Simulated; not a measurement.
# CdPr2, PBE: a self-consistent calculation at fixed positions

Program: an electronic-structure code (development build), plane waves with its own PAW datasets. The cell is a crystal's, with a point defect. It was generated, and needn't be a real material.

## Input

Lengths are in Å, energies in eV and positions fractional. Keys for the starting density, mixing and convergence are left out.

```yaml
crystal:
  lattice:
    - [3.854769, -0.015431, -3.974201]
    - [-0.003104, 3.83085, 0.011916]
    - [3.842852, 0.009223, 3.962681]
  atoms:
    - { symbol: Cd, position: [0.502063, 0.01175, 0.502907] }
    - { symbol: Pr, position: [0.010049, 0.563903, 0.486729] }
    - { symbol: Pr, position: [0.555445, 0.479895, 0.006161] }
kpoints:
  mp_grid: { grid: [3, 5, 3], shift: [0.5, 0.5, 0.5] }
magnetization:
  spin_polarized: false
scf:
  occupations: { method: fermi_dirac }
  lower_state_search: "off"
hamiltonian:
  pseudopotentials: { kind: paw }
  xc: pbe
basis:
  ecutwfc: 420
```

## Result

- Free energy: -22121.6533 eV per cell, -7373.8844 eV per atom (its zero depends on the PAW datasets)
- Energy extrapolated to zero smearing: -22121.0929 eV per cell
- Valence electrons: 46
- k-points at the start of the run: 23
- Spin: not polarised

Electrons near each atom are the smooth valence density's integral over a sphere (radii in Å: Cd 1.40, Pr 1.40). The spheres may overlap, only waves up to 11 Å⁻¹ are summed, and the values aren't ionic charges.

| Atom | Electrons |
|---|---|
| Cd 1 | 18.81 |
| Pr 2 | 10.36 |
| Pr 3 | 10.36 |

Long-wave Fourier components of the smooth valence density, as its integral over the cell times exp(-iG·r), in electrons:

| h k l | d, Å | Re | Im |
|---|---|---|---|
| 1 0 0 | 5.534 | -17.0 | 2.95 |
| 0 0 1 | 5.517 | -17.6 | -0.88 |
| 1 0 -1 | 3.968 | 0.90 | 3.52 |
| 1 0 1 | 3.849 | 1.26 | 2.16 |
| 0 1 0 | 3.831 | 1.48 | 0.80 |
| 1 -1 0 | 3.158 | -14.1 | -5.58 |
| 0 1 1 | 3.151 | -14.0 | -1.11 |
| 0 1 -1 | 3.142 | -14.3 | -3.00 |
| 1 1 0 | 3.142 | -13.2 | 2.50 |
| 2 0 0 | 2.767 | 21.4 | -4.20 |
| 1 -1 -1 | 2.765 | 22.0 | 0.13 |
| 0 0 2 | 2.759 | 22.5 | 0.00 |
| 1 1 -1 | 2.748 | 21.7 | -4.37 |
| 1 -1 1 | 2.717 | 21.1 | 0.13 |

This state isn't known to be the ground state.
